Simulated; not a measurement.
# Er6B12, PBE: a self-consistent calculation at fixed positions

Program: an electronic-structure code (development build), plane waves with its own PAW datasets. The cell is a slab in vacuum. It was generated, and needn't be a real material.

## Input

Lengths are in Å, energies in eV and positions fractional. Keys for the starting density, mixing and convergence are left out.

```yaml
crystal:
  lattice:
    - [3.829282, 0.0, 0.0]
    - [0.141588, -3.295346, 0.0]
    - [0.0, 0.0, 26.137261]
  atoms:
    - { symbol: Er, position: [0.996798, 0.242396, 0.05185] }
    - { symbol: Er, position: [0.968228, 0.761638, 0.160565] }
    - { symbol: Er, position: [0.001411, 0.235687, 0.267697] }
    - { symbol: Er, position: [0.03509, 0.725874, 0.379602] }
    - { symbol: Er, position: [0.981443, 0.161778, 0.474818] }
    - { symbol: Er, position: [0.921573, 0.731302, 0.579244] }
    - { symbol: B, position: [0.461264, 0.729867, 0.085222] }
    - { symbol: B, position: [0.512365, 0.277347, 0.190155] }
    - { symbol: B, position: [0.459329, 0.70531, 0.298671] }
    - { symbol: B, position: [0.467318, 0.201347, 0.416883] }
    - { symbol: B, position: [0.435716, 0.683429, 0.523125] }
    - { symbol: B, position: [0.394591, 0.252284, 0.63094] }
    - { symbol: B, position: [0.447921, 0.743628, 0.011334] }
    - { symbol: B, position: [0.51389, 0.189059, 0.119518] }
    - { symbol: B, position: [0.476406, 0.740084, 0.230337] }
    - { symbol: B, position: [0.431454, 0.244511, 0.348091] }
    - { symbol: B, position: [0.488452, 0.733983, 0.445648] }
    - { symbol: B, position: [0.41976, 0.187315, 0.550337] }
kpoints:
  mp_grid: { grid: [5, 6, 1], shift: [0.0, 0.0, 0.0] }
magnetization:
  spin_polarized: false
scf:
  occupations: { method: fermi_dirac }
  lower_state_search: "off"
hamiltonian:
  pseudopotentials: { kind: paw }
  xc: pbe
basis:
  ecutwfc: 420
```

## Result

- Free energy: -74385.5359 eV per cell, -4132.5298 eV per atom (its zero depends on the PAW datasets)
- Energy extrapolated to zero smearing: -74384.1249 eV per cell
- Valence electrons: 168
- k-points at the start of the run: 16
- Spin: not polarised

Electrons near each atom are the smooth valence density's integral over a sphere (radii in Å: Er 1.40, B 1.15). The spheres may overlap, only waves up to 11 Å⁻¹ are summed, and the values aren't ionic charges.

| Atom | Electrons |
|---|---|
| Er 1 | 20.17 |
| Er 2 | 20.28 |
| Er 3 | 20.22 |
| Er 4 | 20.41 |
| Er 5 | 20.40 |
| Er 6 | 20.25 |
| B 7 | 2.96 |
| B 8 | 2.92 |
| B 9 | 2.84 |
| B 10 | 3.24 |
| B 11 | 3.06 |
| B 12 | 2.17 |
| B 13 | 2.35 |
| B 14 | 3.01 |
| B 15 | 2.97 |
| B 16 | 2.87 |
| B 17 | 3.09 |
| B 18 | 3.01 |

Long-wave Fourier components of the smooth valence density, as its integral over the cell times exp(-iG·r), in electrons:

| h k l | d, Å | Re | Im |
|---|---|---|---|
| 0 0 1 | 26.137 | -33.3 | -68.9 |
| 0 0 2 | 13.069 | 24.8 | -22.6 |
| 0 0 3 | 8.712 | -10.2 | -5.49 |
| 0 0 4 | 6.534 | -1.59 | -18.3 |
| 0 0 5 | 5.228 | 12.9 | -8.51 |
| 0 0 6 | 4.356 | -14.2 | -7.76 |
| 1 0 0 | 3.826 | 75.9 | 3.91 |
| 1 0 1 | 3.785 | -18.5 | -35.0 |
| 1 0 -1 | 3.785 | -11.2 | 32.1 |
| 0 0 7 | 3.734 | 11.8 | -17.2 |
| 1 0 2 | 3.672 | 23.6 | -5.87 |
| 1 0 -2 | 3.672 | -0.44 | 12.2 |
| 1 0 3 | 3.503 | -13.0 | -13.1 |
| 1 0 -3 | 3.503 | 2.28 | -4.70 |

This state isn't known to be the ground state.
